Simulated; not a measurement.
# OsW2O2H4, a composed functional: a self-consistent calculation at fixed positions

Program: an electronic-structure code (development build), plane waves with its own PAW datasets. The cell is a known structure type with other elements put in, then strained and with its atoms displaced. It was generated, and needn't be a real material.

## Input

Lengths are in Å, energies in eV and positions fractional. Keys for the starting density, mixing and convergence are left out.

```yaml
crystal:
  lattice:
    - [3.528759, 4.06447, 0.097293]
    - [3.553221, -4.085216, -0.041372]
    - [0.435769, -0.059001, -3.407511]
  atoms:
    - { symbol: Os, position: [0.995063, 0.994963, 0.998723] }
    - { symbol: W, position: [0.245567, 0.234211, 0.441459] }
    - { symbol: W, position: [0.752142, 0.763588, 0.550714] }
    - { symbol: O, position: [0.231993, 0.767656, 0.992016] }
    - { symbol: O, position: [0.741415, 0.222697, 0.016017] }
    - { symbol: H, position: [0.392301, 0.785016, 0.851408] }
    - { symbol: H, position: [0.232138, 0.60766, 0.131998] }
    - { symbol: H, position: [0.598258, 0.204493, 0.143199] }
    - { symbol: H, position: [0.770302, 0.400805, 0.856116] }
kpoints:
  mp_grid: { grid: [4, 4, 5], shift: [0.0, 0.5, 0.0] }
magnetization:
  spin_polarized: false
scf:
  occupations: { method: fermi_dirac, width: 0.0116 }
  lower_state_search: "off"
hamiltonian:
  pseudopotentials: { kind: paw }
  xc: { exchange: { pbe: 0.61, slater: 0.39 }, correlation: pbesol }
basis:
  ecutwfc: 420
```

## Result

- Free energy: -32965.2205 eV per cell, -3662.8023 eV per atom (its zero depends on the PAW datasets)
- Energy extrapolated to zero smearing: -32965.2191 eV per cell
- Valence electrons: 60
- k-points at the start of the run: 40
- Spin: not polarised

Electrons near each atom are the smooth valence density's integral over a sphere (radii in Å: Os 1.40, W 1.40, O 0.95, H 0.66). The spheres may overlap, only waves up to 11 Å⁻¹ are summed, and the values aren't ionic charges.

| Atom | Electrons |
|---|---|
| Os 1 | 15.87 |
| W 2 | 12.44 |
| W 3 | 12.52 |
| O 4 | 6.14 |
| O 5 | 6.12 |
| H 6 | 1.11 |
| H 7 | 1.13 |
| H 8 | 1.42 |
| H 9 | 0.89 |

Long-wave Fourier components of the smooth valence density, as its integral over the cell times exp(-iG·r), in electrons:

| h k l | d, Å | Re | Im |
|---|---|---|---|
| 0 1 0 | 5.327 | 15.9 | 0.52 |
| 1 0 0 | 5.319 | 12.9 | 0.41 |
| 1 -1 0 | 4.073 | 18.7 | -0.54 |
| 1 1 0 | 3.516 | 3.92 | 1.48 |
| 0 0 1 | 3.409 | 5.31 | -0.47 |
| 0 1 1 | 3.030 | 2.63 | 0.10 |
| 1 0 1 | 2.963 | 3.84 | 0.21 |
| 1 0 -1 | 2.786 | 11.9 | 0.05 |
| 0 1 -1 | 2.736 | 13.0 | 0.31 |
| 0 2 0 | 2.664 | -12.8 | -0.20 |
| 2 0 0 | 2.659 | -13.4 | -1.00 |
| 1 -1 -1 | 2.659 | -12.6 | -0.41 |
| 1 1 1 | 2.607 | 28.2 | 1.74 |
| 1 -1 1 | 2.572 | -12.4 | -0.46 |

This state isn't known to be the ground state.
